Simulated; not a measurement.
# O4Cl2Cd2Bi2, r2SCAN: a self-consistent calculation at fixed positions

Program: an electronic-structure code (development build), plane waves with its own PAW datasets. The cell is strained, with displaced atoms. It was generated, and needn't be a real material.

## Input

Lengths are in Å, energies in eV and positions fractional. Keys for the starting density, mixing and convergence are left out.

```yaml
crystal:
  lattice:
    - [7.680842, -0.041375, 0.156885]
    - [-0.022573, 3.986271, -0.106361]
    - [-1.103154, -0.145939, 5.797471]
  atoms:
    - { symbol: O, position: [0.86531, 0.213795, 0.482214] }
    - { symbol: O, position: [0.154772, 0.772043, 0.489655] }
    - { symbol: O, position: [0.414483, 0.255797, 0.553367] }
    - { symbol: O, position: [0.602634, 0.775553, 0.481537] }
    - { symbol: Cl, position: [0.810919, 0.746133, 0.013803] }
    - { symbol: Cl, position: [0.166877, 0.275059, 0.932201] }
    - { symbol: Cd, position: [0.904209, 0.723978, 0.668993] }
    - { symbol: Cd, position: [0.063411, 0.256306, 0.387671] }
    - { symbol: Bi, position: [0.614689, 0.320315, 0.300563] }
    - { symbol: Bi, position: [0.420868, 0.703983, 0.710963] }
kpoints:
  mp_grid: { grid: [3, 5, 3], shift: [0.5, 0.0, 0.0] }
magnetization:
  spin_polarized: false
scf:
  occupations: { method: gaussian, width: 0.0332 }
  lower_state_search: "off"
hamiltonian:
  pseudopotentials: { kind: paw }
  xc: r2scan
basis:
  ecutwfc: 500
```

## Result

- Free energy: -45799.0361 eV per cell, -4579.9036 eV per atom (its zero depends on the PAW datasets)
- Energy extrapolated to zero smearing: -45799.0361 eV per cell
- Valence electrons: 108
- k-points at the start of the run: 23
- Spin: not polarised

Electrons near each atom are the smooth valence density's integral over a sphere (radii in Å: O 0.95, Cl 1.28, Cd 1.40, Bi 1.40). The spheres may overlap, only waves up to 11 Å⁻¹ are summed, and the values aren't ionic charges.

| Atom | Electrons |
|---|---|
| O 1 | 5.96 |
| O 2 | 5.67 |
| O 3 | 5.75 |
| O 4 | 5.77 |
| Cl 5 | 6.34 |
| Cl 6 | 6.22 |
| Cd 7 | 18.81 |
| Cd 8 | 19.51 |
| Bi 9 | 12.82 |
| Bi 10 | 12.94 |

Long-wave Fourier components of the smooth valence density, as its integral over the cell times exp(-iG·r), in electrons:

| h k l | d, Å | Re | Im |
|---|---|---|---|
| 1 0 0 | 7.574 | 13.9 | 5.97 |
| 0 0 1 | 5.813 | -39.6 | 6.36 |
| 1 0 -1 | 5.036 | -10.6 | 0.12 |
| 1 0 1 | 4.278 | -3.96 | -0.37 |
| 0 1 0 | 3.982 | -8.51 | 0.43 |
| 2 0 0 | 3.787 | 18.3 | 0.89 |
| 1 -1 0 | 3.554 | 12.8 | 2.54 |
| 1 1 0 | 3.496 | -6.92 | -4.75 |
| 2 0 -1 | 3.448 | 16.4 | 0.39 |
| 0 1 -1 | 3.369 | 33.8 | 5.69 |
| 0 1 1 | 3.208 | -32.1 | 3.40 |
| 1 1 -1 | 3.174 | 5.03 | 13.1 |
| 1 -1 -1 | 3.076 | -2.92 | -8.00 |
| 1 -1 1 | 2.990 | 6.96 | 0.84 |

This state isn't known to be the ground state.
